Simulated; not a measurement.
# RbSbSe2, PBE0: a self-consistent calculation at fixed positions

Program: an electronic-structure code (development build), plane waves with its own PAW datasets. The cell is a known structure type with other elements put in, at an estimated volume, with no exact symmetry. It was generated, and needn't be a real material.

## Input

Lengths are in Å, energies in eV and positions fractional. Keys for the starting density, mixing and convergence are left out.

```yaml
crystal:
  lattice:
    - [4.1948976, -0.10637229, -0.02802838]
    - [-2.18956956, 3.70755313, 0.07445306]
    - [-2.17860902, 1.39693186, 7.75979571]
  atoms:
    - { symbol: Rb, position: [0.53791, 0.50695, 0.501642] }
    - { symbol: Sb, position: [0.968518, 0.957552, 0.004109] }
    - { symbol: Se, position: [0.204898, 0.784071, 0.689642] }
    - { symbol: Se, position: [0.822147, 0.332367, 0.250672] }
kpoints:
  mp_grid: { grid: [3, 3, 1], shift: [0, 0, 0] }
magnetization:
  spin_polarized: false
scf:
  occupations: { method: fermi_dirac }
hamiltonian:
  pseudopotentials: { kind: paw }
  xc: pbe0
basis:
  ecutwfc: 420
```

## Result

The hybrid ran on the mesh above. Its free energy and density were then corrected to a 5×5×3 mesh, by adding the change that a PBE run showed between the two meshes.

- Free energy: -20697.9844 eV per cell, -5174.4961 eV per atom (its zero depends on the PAW datasets)
- Valence electrons: 56
- k-points at the start of the run: 5
- Spin: not polarised

Electrons near each atom are the smooth valence density's integral over a sphere (radii in Å: Rb 1.40, Sb 1.40, Se 1.40). The spheres may overlap, only waves up to 11 Å⁻¹ are summed, and the values aren't ionic charges.

| Atom | Electrons |
|---|---|
| Rb 1 | 7.68 |
| Sb 2 | 12.62 |
| Se 3 | 14.97 |
| Se 4 | 14.94 |

Long-wave Fourier components of the smooth valence density, as the integral over the cell of the density times exp(-iG·r), in electrons:

| h k l | d, Å | Re | Im |
|---|---|---|---|
| 0 0 1 | 7.722 | 0.04 | -1.23 |
| 0 0 2 | 3.861 | -5.95 | -9.20 |
| 1 -1 -1 | 3.684 | 4.35 | 0.51 |
| 0 1 0 | 3.587 | 1.04 | 4.08 |
| 1 0 0 | 3.520 | 13.3 | 2.29 |
| 0 1 1 | 3.513 | -7.65 | 6.06 |
| 1 -1 0 | 3.511 | -7.76 | -8.09 |
| 1 0 -1 | 3.396 | -8.17 | 7.22 |
| 1 -1 -2 | 3.167 | 35.7 | -3.03 |
| 0 1 -1 | 3.044 | 31.4 | -9.24 |
| 1 0 1 | 3.039 | 31.3 | 2.44 |
| 0 1 2 | 2.913 | 15.2 | 2.13 |
| 1 -1 1 | 2.861 | 11.9 | 3.77 |
| 1 0 -2 | 2.814 | 4.56 | 2.75 |

This state isn't known to be the ground state.
